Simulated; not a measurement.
# BeCl, PBE: a self-consistent calculation at fixed positions

Program: an electronic-structure code (development build), plane waves with its own PAW datasets. The cell is a known structure type with other elements put in, then strained and with its atoms displaced. It was generated, and needn't be a real material.

## Input

Lengths are in Å, energies in eV and positions fractional. Keys for the starting density, mixing and convergence are left out.

```yaml
crystal:
  lattice:
    - [3.091803, 0.000644, -0.000682]
    - [0.000644, 3.091223, -0.000647]
    - [-0.000682, -0.000647, 3.090092]
  atoms:
    - { symbol: Be, position: [0.997268, 0.007852, 0.026905] }
    - { symbol: Cl, position: [0.507035, 0.505419, 0.493749] }
kpoints:
  mp_grid: { grid: [6, 6, 6], shift: [0.0, 0.0, 0.0] }
magnetization:
  spin_polarized: false
scf:
  occupations: { method: methfessel_paxton, width: 0.2658 }
  lower_state_search: "off"
hamiltonian:
  pseudopotentials: { kind: paw }
  xc: pbe
basis:
  ecutwfc: 420
```

## Result

- Free energy: -1170.9911 eV per cell, -585.4956 eV per atom (its zero depends on the PAW datasets)
- Energy extrapolated to zero smearing: -1170.9883 eV per cell
- Valence electrons: 9
- k-points at the start of the run: 112
- Spin: not polarised

Electrons near each atom are the smooth valence density's integral over a sphere (radii in Å: Be 1.31, Cl 1.28). The spheres may overlap, only waves up to 11 Å⁻¹ are summed, and the values aren't ionic charges.

| Atom | Electrons |
|---|---|
| Be 1 | 1.27 |
| Cl 2 | 6.21 |

Long-wave Fourier components of the smooth valence density, as its integral over the cell times exp(-iG·r), in electrons:

| h k l | d, Å | Re | Im |
|---|---|---|---|
| 1 0 0 | 3.092 | -3.16 | 0.17 |
| 0 1 0 | 3.091 | -3.16 | 0.10 |
| 0 0 1 | 3.090 | -3.17 | -0.21 |
| 1 1 0 | 2.187 | 1.88 | -0.15 |
| 1 0 -1 | 2.186 | 1.87 | -0.16 |
| 0 1 -1 | 2.186 | 1.87 | -0.14 |
| 1 -1 0 | 2.186 | 1.88 | -0.02 |
| 1 0 1 | 2.185 | 1.88 | -0.01 |
| 0 1 1 | 2.185 | 1.87 | 0.01 |
| 1 1 -1 | 1.785 | -0.90 | 0.08 |
| 1 -1 -1 | 1.784 | -0.90 | 0.02 |
| 1 -1 1 | 1.784 | -0.90 | -0.01 |
| 1 1 1 | 1.784 | -0.90 | 0.05 |
| 2 0 0 | 1.546 | 0.23 | -0.03 |

This state isn't known to be the ground state.
